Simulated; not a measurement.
# Ba2CaTeO6, PBE0: a self-consistent calculation at fixed positions

Program: an electronic-structure code (development build), plane waves with its own PAW datasets. The cell is a known structure type with other elements put in, at an estimated volume. It was generated, and needn't be a real material.

## Input

Lengths are in Å, energies in eV and positions fractional. Keys for the starting density, mixing and convergence are left out.

```yaml
crystal:
  lattice:
    - [0.0, 6.077861, 0.0]
    - [6.077861, 0.0, 0.0]
    - [3.03893, 3.03893, -4.300127]
  atoms:
    - { symbol: Ba, position: [0.75, 0.25, 0.5] }
    - { symbol: Ba, position: [0.25, 0.75, 0.5] }
    - { symbol: Ca, position: [0.0, 0.0, 0.0] }
    - { symbol: Te, position: [0.5, 0.5, 0.0] }
    - { symbol: O, position: [0.2733, 0.2733, 0.4534] }
    - { symbol: O, position: [0.7267, 0.7267, 0.5466] }
    - { symbol: O, position: [0.2793, 0.26188, 0.0] }
    - { symbol: O, position: [0.26188, 0.7207, 0.0] }
    - { symbol: O, position: [0.7207, 0.73812, 0.0] }
    - { symbol: O, position: [0.73812, 0.2793, 0.0] }
kpoints:
  mp_grid: { grid: [2, 2, 3], shift: [0, 0, 0] }
magnetization:
  spin_polarized: false
scf:
  occupations: { method: fermi_dirac }
hamiltonian:
  pseudopotentials: { kind: paw }
  xc: pbe0
basis:
  ecutwfc: 420
```

## Result

The hybrid ran on the mesh above. Its free energy and density were then corrected to a 4×4×4 mesh, by adding the change that a PBE run showed between the two meshes.

- Free energy: -24120.6165 eV per cell, -2412.0616 eV per atom (its zero depends on the PAW datasets)
- Valence electrons: 82
- k-points at the start of the run: 8
- Spin: not polarised

Electrons near each atom are the smooth valence density's integral over a sphere (radii in Å: Ba 1.40, Ca 1.40, Te 1.40, O 0.95). The spheres may overlap, only waves up to 11 Å⁻¹ are summed, and the values aren't ionic charges.

| Atom | Electrons |
|---|---|
| Ba 1 | 7.30 |
| Ba 2 | 7.30 |
| Ca 3 | 8.58 |
| Te 4 | 15.01 |
| O 5 | 5.73 |
| O 6 | 5.73 |
| O 7 | 5.72 |
| O 8 | 5.72 |
| O 9 | 5.72 |
| O 10 | 5.72 |

Long-wave Fourier components of the smooth valence density, as its integral over the cell times exp(-iG·r), in electrons:

| h k l | d, Å | Re | Im |
|---|---|---|---|
| 0 1 0 | 4.963 | -9.23 | 0.00 |
| 1 0 0 | 4.963 | -9.23 | 0.00 |
| 0 1 1 | 4.963 | -9.23 | 0.00 |
| 1 0 1 | 4.963 | -9.23 | 0.00 |
| 0 0 1 | 4.300 | 18.7 | 0.00 |
| 1 1 1 | 4.298 | 18.5 | 0.00 |
| 1 -1 0 | 4.298 | 18.5 | 0.00 |
| 1 1 0 | 3.040 | 13.3 | 0.00 |
| 1 1 2 | 3.040 | 13.3 | 0.00 |
| 1 -1 1 | 3.040 | 13.3 | 0.00 |
| 1 -1 -1 | 3.040 | 13.3 | 0.00 |
| 0 2 1 | 3.039 | 13.3 | 0.00 |
| 2 0 1 | 3.039 | 13.3 | 0.00 |
| 0 1 2 | 2.593 | -1.67 | 0.00 |

This state isn't known to be the ground state.
